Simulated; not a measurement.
# B3Pt9Li3, a composed functional: a self-consistent calculation at fixed positions

Program: an electronic-structure code (development build), plane waves with its own PAW datasets. The cell is a slab in vacuum. It was generated, and needn't be a real material.

## Input

Lengths are in Å, energies in eV and positions fractional. Keys for the starting density, mixing and convergence are left out.

```yaml
crystal:
  lattice:
    - [2.814093, 0.0, 0.0]
    - [0.129649, 9.268281, 0.0]
    - [0.0, 0.0, 24.05640524]
  atoms:
    - { symbol: B, position: [0.535631, 0.013807, 0.37775856] }
    - { symbol: B, position: [0.961235, 0.514571, 0.48193749] }
    - { symbol: B, position: [0.04935, 0.046881, 0.59141887] }
    - { symbol: Pt, position: [0.541609, 0.74093, 0.48298989] }
    - { symbol: Pt, position: [0.411019, 0.456783, 0.41931305] }
    - { symbol: Pt, position: [0.543269, 0.489969, 0.54532836] }
    - { symbol: Pt, position: [0.517738, 0.203342, 0.59438091] }
    - { symbol: Pt, position: [0.563363, 0.955227, 0.64666375] }
    - { symbol: Pt, position: [0.573371, 0.948925, 0.53137325] }
    - { symbol: Li, position: [0.035153, 0.728532, 0.59091431] }
    - { symbol: Li, position: [0.062997, 0.699827, 0.35333625] }
    - { symbol: Li, position: [0.97682, 0.205314, 0.48724419] }
    - { symbol: Pt, position: [0.97014, 0.940549, 0.42323594] }
    - { symbol: Pt, position: [0.028061, 0.270814, 0.35965987] }
    - { symbol: Pt, position: [0.916852, 0.464776, 0.64057857] }
kpoints:
  mp_grid: { grid: [6, 2, 1], shift: [0.5, 0.5, 0.0] }
magnetization:
  spin_polarized: false
scf:
  occupations: { method: fermi_dirac }
hamiltonian:
  pseudopotentials: { kind: paw }
  xc:
    exchange: { pbe: { weight: 1.0, kappa: 0.634, mu: 0.2177 } }
    correlation: pbe
efield:
  axis: 3
  dipole_correction: true
basis:
  ecutwfc: 420
```

## Result

- Free energy: -113695.2257 eV per cell, -7579.6817 eV per atom (its zero depends on the PAW datasets)
- Energy extrapolated to zero smearing: -113695.0858 eV per cell
- Valence electrons: 180
- k-points at the start of the run: 6
- Spin: not polarised

Electrons near each atom are the smooth valence density's integral over a sphere (radii in Å: B 1.15, Pt 1.40, Li 1.40). The spheres may overlap, only waves up to 11 Å⁻¹ are summed, and the values aren't ionic charges.

| Atom | Electrons |
|---|---|
| B 1 | 3.24 |
| B 2 | 3.27 |
| B 3 | 3.58 |
| Pt 4 | 17.29 |
| Pt 5 | 17.17 |
| Pt 6 | 17.28 |
| Pt 7 | 17.26 |
| Pt 8 | 17.12 |
| Pt 9 | 17.42 |
| Li 10 | 2.76 |
| Li 11 | 2.37 |
| Li 12 | 2.56 |
| Pt 13 | 17.50 |
| Pt 14 | 16.80 |
| Pt 15 | 16.82 |

Long-wave Fourier components of the smooth valence density, as the integral over the cell of the density times exp(-iG·r), in electrons:

| h k l | d, Å | Re | Im |
|---|---|---|---|
| 0 0 1 | 24.056 | -147 | 12.1 |
| 0 0 2 | 12.028 | 69.2 | -14.7 |
| 0 1 0 | 9.268 | 2.24 | -7.51 |
| 0 1 1 | 8.649 | -4.19 | 4.45 |
| 0 1 -1 | 8.649 | 0.91 | -3.46 |
| 0 0 3 | 8.019 | 4.73 | 6.54 |
| 0 1 2 | 7.342 | -0.54 | 10.9 |
| 0 1 -2 | 7.342 | 1.44 | 20.6 |
| 0 1 3 | 6.064 | 10.5 | -28.2 |
| 0 1 -3 | 6.064 | -10.1 | -32.7 |
| 0 0 4 | 6.014 | -37.7 | 4.26 |
| 0 1 4 | 5.045 | -18.5 | 36.0 |
| 0 1 -4 | 5.045 | 18.7 | 33.6 |
| 0 0 5 | 4.811 | 27.2 | -7.98 |

This state isn't known to be the ground state.
